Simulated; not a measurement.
# HoH2, r2SCAN: a self-consistent calculation at fixed positions

Program: an electronic-structure code (development build), plane waves with its own PAW datasets. The cell is a known structure type with other elements put in, then strained and with its atoms displaced. It was generated, and needn't be a real material.

## Input

Lengths are in Å, energies in eV and positions fractional. Keys for the starting density, mixing and convergence are left out.

```yaml
crystal:
  lattice:
    - [0.113725, 2.569932, 2.46675]
    - [2.751376, 0.0098, 2.570676]
    - [2.742373, 2.664854, 0.018803]
  atoms:
    - { symbol: Ho, position: [0.010092, 0.994774, 0.928635], spin: 4.0 }
    - { symbol: H, position: [0.278655, 0.19569, 0.279685], spin: 0.0 }
    - { symbol: H, position: [0.761626, 0.738745, 0.749463], spin: 0.0 }
kpoints:
  mp_grid: { grid: [6, 6, 6], shift: [0.5, 0.0, 0.0] }
magnetization:
  spin_polarized: true
scf:
  occupations: { method: fermi_dirac }
hamiltonian:
  pseudopotentials: { kind: paw }
  xc: r2scan
basis:
  ecutwfc: 500
```

## Result

- Free energy: -11365.8923 eV per cell, -3788.6308 eV per atom (its zero depends on the PAW datasets)
- Energy extrapolated to zero smearing: -11365.8643 eV per cell
- Valence electrons: 23
- k-points at the start of the run: 108
- Spin: collinear
- Total spin moment of the cell: about 3.9 μB

Electrons near each atom are the smooth valence density's integral over a sphere (radii in Å: Ho 1.40, H 0.66). The spheres may overlap, only waves up to 11 Å⁻¹ are summed, and the values aren't ionic charges. The spin moments are the program's own, from other spheres that don't overlap.

| Atom | Electrons | Spin moment, μB |
|---|---|---|
| Ho 1 | 18.87 | 3.73 |
| H 2 | 0.72 | -0.01 |
| H 3 | 0.71 | -0.01 |

Long-wave Fourier components of the smooth valence density, as the integral over the cell of the density times exp(-iG·r), in electrons:

| h k l | d, Å | Re | Im |
|---|---|---|---|
| 1 1 1 | 3.053 | 12.4 | 5.51 |
| 0 1 0 | 3.045 | 13.8 | 0.49 |
| 0 0 1 | 3.026 | 12.0 | 5.85 |
| 1 0 0 | 2.883 | 12.9 | -0.82 |
| 0 1 1 | 2.686 | 9.59 | 5.61 |
| 1 0 1 | 2.610 | 9.92 | 4.89 |
| 1 1 0 | 2.506 | 10.4 | -0.47 |
| 1 1 2 | 1.911 | 6.67 | 6.62 |
| 1 2 1 | 1.878 | 8.67 | 3.93 |
| 0 1 -1 | 1.840 | 8.50 | -3.13 |
| 1 -1 0 | 1.835 | 9.12 | -1.08 |
| 1 0 -1 | 1.790 | 7.85 | -3.96 |
| 2 1 1 | 1.777 | 8.28 | 2.65 |
| 1 2 2 | 1.641 | 4.40 | 5.47 |

This state isn't known to be the ground state. An open f shell has many self-consistent states, and a run often ends in a higher one.
